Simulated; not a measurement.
# Na4O8Cr2, PBE: a self-consistent calculation at fixed positions

Program: an electronic-structure code (development build), plane waves with its own PAW datasets. The cell matches entry 2107101 of the Crystallography Open Database, at 1.007 times its volume per atom.

## Input

Lengths are in Å, energies in eV and positions fractional. Keys for the starting density, mixing and convergence are left out.

```yaml
crystal:
  lattice:
    - [2.937869, 4.63634, 0.0]
    - [2.937869, -4.63634, 0.0]
    - [0.0, 0.0, -7.161745]
  atoms:
    - { symbol: Na, position: [0.1882, 0.8118, 0.75] }
    - { symbol: Na, position: [0.8118, 0.1882, 0.25] }
    - { symbol: O, position: [0.72758, 0.81244, 0.75] }
    - { symbol: O, position: [0.27242, 0.18756, 0.25] }
    - { symbol: O, position: [0.81244, 0.72758, 0.25] }
    - { symbol: O, position: [0.18756, 0.27242, 0.75] }
    - { symbol: O, position: [0.24929, 0.75071, 0.43598] }
    - { symbol: O, position: [0.75071, 0.24929, 0.93598] }
    - { symbol: O, position: [0.75071, 0.24929, 0.56402] }
    - { symbol: O, position: [0.24929, 0.75071, 0.06402] }
    - { symbol: Na, position: [0.5, 0.5, 0.0] }
    - { symbol: Na, position: [0.5, 0.5, 0.5] }
    - { symbol: Cr, position: [0.85361, 0.14639, 0.75] }
    - { symbol: Cr, position: [0.14639, 0.85361, 0.25] }
kpoints:
  mp_grid: { grid: [4, 4, 3], shift: [0.0, 0.0, 0.5] }
magnetization:
  spin_polarized: false
scf:
  occupations: { method: fermi_dirac }
  lower_state_search: "off"
hamiltonian:
  pseudopotentials: { kind: paw }
  xc: pbe
basis:
  ecutwfc: 420
```

## Result

- Free energy: -17248.3851 eV per cell, -1232.0275 eV per atom (its zero depends on the PAW datasets)
- Energy extrapolated to zero smearing: -17248.3851 eV per cell
- Valence electrons: 112
- k-points at the start of the run: 14
- Spin: not polarised

Electrons near each atom are the smooth valence density's integral over a sphere (radii in Å: Na 1.40, O 0.95, Cr 1.40). The spheres may overlap, only waves up to 11 Å⁻¹ are summed, and the values aren't ionic charges.

| Atom | Electrons |
|---|---|
| Na 1 | 8.28 |
| Na 2 | 8.28 |
| O 3 | 5.69 |
| O 4 | 5.69 |
| O 5 | 5.69 |
| O 6 | 5.69 |
| O 7 | 5.70 |
| O 8 | 5.70 |
| O 9 | 5.70 |
| O 10 | 5.70 |
| Na 11 | 8.35 |
| Na 12 | 8.35 |
| Cr 13 | 16.85 |
| Cr 14 | 16.85 |

Long-wave Fourier components of the smooth valence density, as its integral over the cell times exp(-iG·r), in electrons:

| h k l | d, Å | Re | Im |
|---|---|---|---|
| 1 0 0 | 4.963 | 7.07 | 0.00 |
| 0 1 0 | 4.963 | 7.07 | 0.00 |
| 1 -1 0 | 4.636 | -4.53 | 0.00 |
| 0 1 1 | 4.079 | 12.3 | 0.00 |
| 0 1 -1 | 4.079 | -12.3 | 0.00 |
| 1 0 1 | 4.079 | -12.3 | 0.00 |
| 1 0 -1 | 4.079 | 12.3 | 0.00 |
| 1 -1 1 | 3.892 | -20.6 | 0.00 |
| 1 -1 -1 | 3.892 | 20.6 | 0.00 |
| 0 0 2 | 3.581 | -26.2 | 0.00 |
| 1 1 0 | 2.938 | 45.0 | 0.00 |
| 0 1 2 | 2.904 | -31.1 | 0.00 |
| 0 1 -2 | 2.904 | -31.1 | 0.00 |
| 1 0 2 | 2.904 | -31.1 | 0.00 |

This state isn't known to be the ground state.
